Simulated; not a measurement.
# N2Yb, B3LYP: a self-consistent calculation at fixed positions

Program: an electronic-structure code (development build), plane waves with its own PAW datasets. The cell is a known structure type with other elements put in, at an estimated volume. It was generated, and needn't be a real material.

## Input

Lengths are in Å, energies in eV and positions fractional. Keys for the starting density, mixing and convergence are left out.

```yaml
crystal:
  lattice:
    - [0.0, 2.472861, 2.472861]
    - [2.472861, 0.0, 2.472861]
    - [2.472861, 2.472861, 0.0]
  atoms:
    - { symbol: "N", position: [0.25, 0.25, 0.25] }
    - { symbol: "N", position: [0.75, 0.75, 0.75] }
    - { symbol: Yb, position: [0.0, 0.0, 0.0] }
kpoints:
  mp_grid: { grid: [4, 4, 4], shift: [0, 0, 0] }
magnetization:
  spin_polarized: false
scf:
  occupations: { method: fermi_dirac }
hamiltonian:
  pseudopotentials: { kind: paw }
  xc: b3lyp
basis:
  ecutwfc: 420
```

## Result

The hybrid ran on the mesh above. Its free energy and density were then corrected to a 6×6×6 mesh, by adding the change that a BLYP run showed between the two meshes.

- Free energy: -14572.7496 eV per cell, -4857.5832 eV per atom (its zero depends on the PAW datasets)
- Valence electrons: 34
- k-points at the start of the run: 8
- Spin: not polarised

Electrons near each atom are the smooth valence density's integral over a sphere (radii in Å: N 1.02, Yb 1.40). The spheres may overlap, only waves up to 11 Å⁻¹ are summed, and the values aren't ionic charges.

| Atom | Electrons |
|---|---|
| N 1 | 4.85 |
| N 2 | 4.85 |
| Yb 3 | 23.06 |

Long-wave Fourier components of the smooth valence density, as its integral over the cell times exp(-iG·r), in electrons:

| h k l | d, Å | Re | Im |
|---|---|---|---|
| 0 0 1 | 2.855 | 15.9 | 0.00 |
| 0 1 0 | 2.855 | 15.9 | 0.00 |
| 1 0 0 | 2.855 | 15.9 | 0.00 |
| 1 1 1 | 2.855 | 15.9 | 0.00 |
| 0 1 1 | 2.473 | 8.68 | 0.00 |
| 1 0 1 | 2.473 | 8.68 | 0.00 |
| 1 1 0 | 2.473 | 8.68 | 0.00 |
| 0 1 -1 | 1.749 | 13.1 | 0.00 |
| 1 0 -1 | 1.749 | 13.1 | 0.00 |
| 1 1 2 | 1.749 | 13.1 | 0.00 |
| 1 -1 0 | 1.749 | 13.1 | 0.00 |
| 1 2 1 | 1.749 | 13.1 | 0.00 |
| 2 1 1 | 1.749 | 13.1 | 0.00 |
| 0 1 2 | 1.491 | 7.74 | 0.00 |

This state isn't known to be the ground state.
